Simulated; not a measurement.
# ReBr6K2, PBE: a self-consistent calculation at fixed positions

Program: an electronic-structure code (development build), plane waves with its own PAW datasets. The cell is strained, with displaced atoms. It was generated, and needn't be a real material.

## Input

Lengths are in Å, energies in eV and positions fractional. Keys for the starting density, mixing and convergence are left out.

```yaml
crystal:
  lattice:
    - [-0.095821, 5.187393, 5.159408]
    - [5.041616, 0.121906, 4.941681]
    - [5.204255, 5.132305, -0.040733]
  atoms:
    - { symbol: Re, position: [0.974843, 0.980779, 0.013057] }
    - { symbol: Br, position: [0.803477, 0.24127, 0.235628] }
    - { symbol: Br, position: [0.24532, 0.777501, 0.244812] }
    - { symbol: Br, position: [0.242053, 0.7629, 0.755067] }
    - { symbol: Br, position: [0.762571, 0.215847, 0.77802] }
    - { symbol: Br, position: [0.251232, 0.253198, 0.774975] }
    - { symbol: Br, position: [0.773244, 0.735236, 0.232603] }
    - { symbol: K, position: [0.217004, 0.238833, 0.225327] }
    - { symbol: K, position: [0.716863, 0.782529, 0.735655] }
kpoints:
  mp_grid: { grid: [3, 3, 3], shift: [0.5, 0.5, 0.0] }
magnetization:
  spin_polarized: false
scf:
  occupations: { method: fermi_dirac }
  lower_state_search: "off"
hamiltonian:
  pseudopotentials: { kind: paw }
  xc: pbe
basis:
  ecutwfc: 420
```

## Result

- Free energy: -30649.5128 eV per cell, -3405.5014 eV per atom (its zero depends on the PAW datasets)
- Energy extrapolated to zero smearing: -30649.3520 eV per cell
- Valence electrons: 75
- k-points at the start of the run: 14
- Spin: not polarised

Electrons near each atom are the smooth valence density's integral over a sphere (radii in Å: Re 1.40, Br 1.40, K 1.40). The spheres may overlap, only waves up to 11 Å⁻¹ are summed, and the values aren't ionic charges.

| Atom | Electrons |
|---|---|
| Re 1 | 13.78 |
| Br 2 | 6.14 |
| Br 3 | 6.12 |
| Br 4 | 6.13 |
| Br 5 | 6.28 |
| Br 6 | 6.08 |
| Br 7 | 6.29 |
| K 8 | 7.85 |
| K 9 | 7.80 |

Long-wave Fourier components of the smooth valence density, as the integral over the cell of the density times exp(-iG·r), in electrons:

| h k l | d, Å | Re | Im |
|---|---|---|---|
| 1 0 0 | 6.045 | 16.0 | 1.35 |
| 0 0 1 | 5.956 | 16.4 | -1.05 |
| 1 1 1 | 5.897 | 7.40 | 1.75 |
| 0 1 0 | 5.710 | 16.5 | 1.28 |
| 0 1 1 | 5.165 | 8.32 | -0.88 |
| 1 0 1 | 5.096 | 8.86 | -4.87 |
| 1 1 0 | 5.064 | 7.67 | 0.13 |
| 1 0 -1 | 3.712 | 13.9 | 5.47 |
| 2 1 1 | 3.657 | 11.2 | 8.66 |
| 1 1 2 | 3.654 | 12.3 | 6.74 |
| 1 -1 0 | 3.602 | 13.5 | 3.95 |
| 0 1 -1 | 3.530 | 13.3 | -1.64 |
| 1 2 1 | 3.528 | 12.1 | 6.04 |
| 0 1 2 | 3.152 | 7.36 | -0.83 |

This state isn't known to be the ground state.
